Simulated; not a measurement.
# Se9, r2SCAN: a self-consistent calculation at fixed positions

Program: an electronic-structure code (development build), plane waves with its own PAW datasets. The cell is a known structure type with other elements put in, at an estimated volume. It was generated, and needn't be a real material.

## Input

Lengths are in Å, energies in eV and positions fractional. Keys for the starting density, mixing and convergence are left out.

```yaml
crystal:
  lattice:
    - [3.788093, 6.56117, 0.0]
    - [-3.788093, 6.56117, 0.0]
    - [0.0, 0.0, 4.597604]
  atoms:
    - { symbol: Se, position: [0.7727, 0.534, 0.6105] }
    - { symbol: Se, position: [0.6933, 0.7727, 0.27717] }
    - { symbol: Se, position: [0.534, 0.6933, 0.94383] }
    - { symbol: Se, position: [0.3067, 0.466, 0.3895] }
    - { symbol: Se, position: [0.466, 0.2273, 0.72283] }
    - { symbol: Se, position: [0.2273, 0.3067, 0.05617] }
    - { symbol: Se, position: [0.8755, 0.1245, 0.16667] }
    - { symbol: Se, position: [0.0, 0.8755, 0.83334] }
    - { symbol: Se, position: [0.1245, 0.0, 0.5] }
kpoints:
  mp_grid: { grid: [3, 3, 4], shift: [0.0, 0.0, 0.0] }
magnetization:
  spin_polarized: false
scf:
  occupations: { method: fermi_dirac }
  lower_state_search: "off"
hamiltonian:
  pseudopotentials: { kind: paw }
  xc: r2scan
basis:
  ecutwfc: 500
```

## Result

- Free energy: -49301.5572 eV per cell, -5477.9508 eV per atom (its zero depends on the PAW datasets)
- Energy extrapolated to zero smearing: -49301.5572 eV per cell
- Valence electrons: 144
- k-points at the start of the run: 10
- Spin: not polarised

Electrons near each atom are the smooth valence density's integral over a sphere (radii in Å: Se 1.40). The spheres may overlap, only waves up to 11 Å⁻¹ are summed, and the values aren't ionic charges.

| Atom | Electrons |
|---|---|
| Se 1 | 15.26 |
| Se 2 | 15.26 |
| Se 3 | 15.26 |
| Se 4 | 15.26 |
| Se 5 | 15.26 |
| Se 6 | 15.26 |
| Se 7 | 15.21 |
| Se 8 | 15.21 |
| Se 9 | 15.21 |

Long-wave Fourier components of the smooth valence density, as its integral over the cell times exp(-iG·r), in electrons:

| h k l | d, Å | Re | Im |
|---|---|---|---|
| 0 1 0 | 6.561 | 0.71 | 0.00 |
| 1 0 0 | 6.561 | 0.71 | 0.00 |
| 1 1 0 | 6.561 | 0.71 | 0.00 |
| 1 2 0 | 3.788 | 54.0 | 2.81 |
| 1 -1 0 | 3.788 | 54.0 | 2.81 |
| 2 1 0 | 3.788 | 54.0 | -2.81 |
| 0 1 1 | 3.765 | 3.80 | 0.00 |
| 0 1 -1 | 3.765 | 8.39 | 0.00 |
| 1 0 1 | 3.765 | -1.90 | -3.29 |
| 1 0 -1 | 3.765 | -4.19 | 7.26 |
| 1 1 1 | 3.765 | -4.19 | 7.26 |
| 1 1 -1 | 3.765 | -1.90 | -3.29 |
| 0 2 0 | 3.281 | -6.72 | 0.00 |
| 2 0 0 | 3.281 | -6.72 | 0.00 |

This state isn't known to be the ground state.
